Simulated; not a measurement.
# HgZnN3O6, a composed functional: a self-consistent calculation at fixed positions

Program: an electronic-structure code (development build), plane waves with its own PAW datasets. The cell is a known structure type with other elements put in, at an estimated volume. It was generated, and needn't be a real material.

## Input

Lengths are in Å, energies in eV and positions fractional. Keys for the starting density, mixing and convergence are left out.

```yaml
crystal:
  lattice:
    - [5.120184, 0.0, 0.0]
    - [0.0, 5.120184, 0.0]
    - [0.0, 0.0, 5.120184]
  atoms:
    - { symbol: Hg, position: [0.0, 0.0, 0.0] }
    - { symbol: Zn, position: [0.5, 0.5, 0.5] }
    - { symbol: "N", position: [0.0, 0.5, 0.5] }
    - { symbol: "N", position: [0.5, 0.0, 0.5] }
    - { symbol: "N", position: [0.5, 0.5, 0.0] }
    - { symbol: O, position: [0.0, 0.24, 0.5] }
    - { symbol: O, position: [0.0, 0.76, 0.5] }
    - { symbol: O, position: [0.5, 0.0, 0.24] }
    - { symbol: O, position: [0.5, 0.0, 0.76] }
    - { symbol: O, position: [0.24, 0.5, 0.0] }
    - { symbol: O, position: [0.76, 0.5, 0.0] }
kpoints:
  mp_grid: { grid: [4, 4, 4], shift: [0.0, 0.0, 0.0] }
magnetization:
  spin_polarized: false
scf:
  occupations: { method: methfessel_paxton, width: 0.0612 }
  lower_state_search: "off"
hamiltonian:
  pseudopotentials: { kind: paw }
  xc:
    exchange: { pbe: { weight: 1.0, kappa: 1.058, mu: 0.2011 } }
    correlation: { pbe: { weight: 1.0, beta: 0.0433 } }
basis:
  ecutwfc: 420
```

## Result

- Free energy: -21665.8349 eV per cell, -1969.6214 eV per atom (its zero depends on the PAW datasets)
- Energy extrapolated to zero smearing: -21665.8352 eV per cell
- Valence electrons: 83
- k-points at the start of the run: 11
- Spin: not polarised

Electrons near each atom are the smooth valence density's integral over a sphere (radii in Å: Hg 1.40, Zn 1.40, N 1.02, O 0.95). The spheres may overlap, only waves up to 11 Å⁻¹ are summed, and the values aren't ionic charges.

| Atom | Electrons |
|---|---|
| Hg 1 | 18.45 |
| Zn 2 | 10.90 |
| N 3 | 5.42 |
| N 4 | 5.42 |
| N 5 | 5.42 |
| O 6 | 5.66 |
| O 7 | 5.66 |
| O 8 | 5.66 |
| O 9 | 5.66 |
| O 10 | 5.66 |
| O 11 | 5.66 |

Long-wave Fourier components of the smooth valence density, as its integral over the cell times exp(-iG·r), in electrons:

| h k l | d, Å | Re | Im |
|---|---|---|---|
| 0 0 1 | 5.120 | 2.96 | 0.00 |
| 0 1 0 | 5.120 | 2.96 | 0.00 |
| 1 0 0 | 5.120 | 2.96 | 0.00 |
| 0 1 1 | 3.620 | 10.5 | 0.00 |
| 0 1 -1 | 3.620 | 10.5 | 0.00 |
| 1 0 1 | 3.620 | 10.5 | 0.00 |
| 1 0 -1 | 3.620 | 10.5 | 0.00 |
| 1 1 0 | 3.620 | 10.5 | 0.00 |
| 1 -1 0 | 3.620 | 10.5 | 0.00 |
| 1 1 1 | 2.956 | 11.5 | 0.00 |
| 1 1 -1 | 2.956 | 11.5 | 0.00 |
| 1 -1 1 | 2.956 | 11.5 | 0.00 |
| 1 -1 -1 | 2.956 | 11.5 | 0.00 |
| 0 0 2 | 2.560 | 33.9 | 0.00 |

This state isn't known to be the ground state.
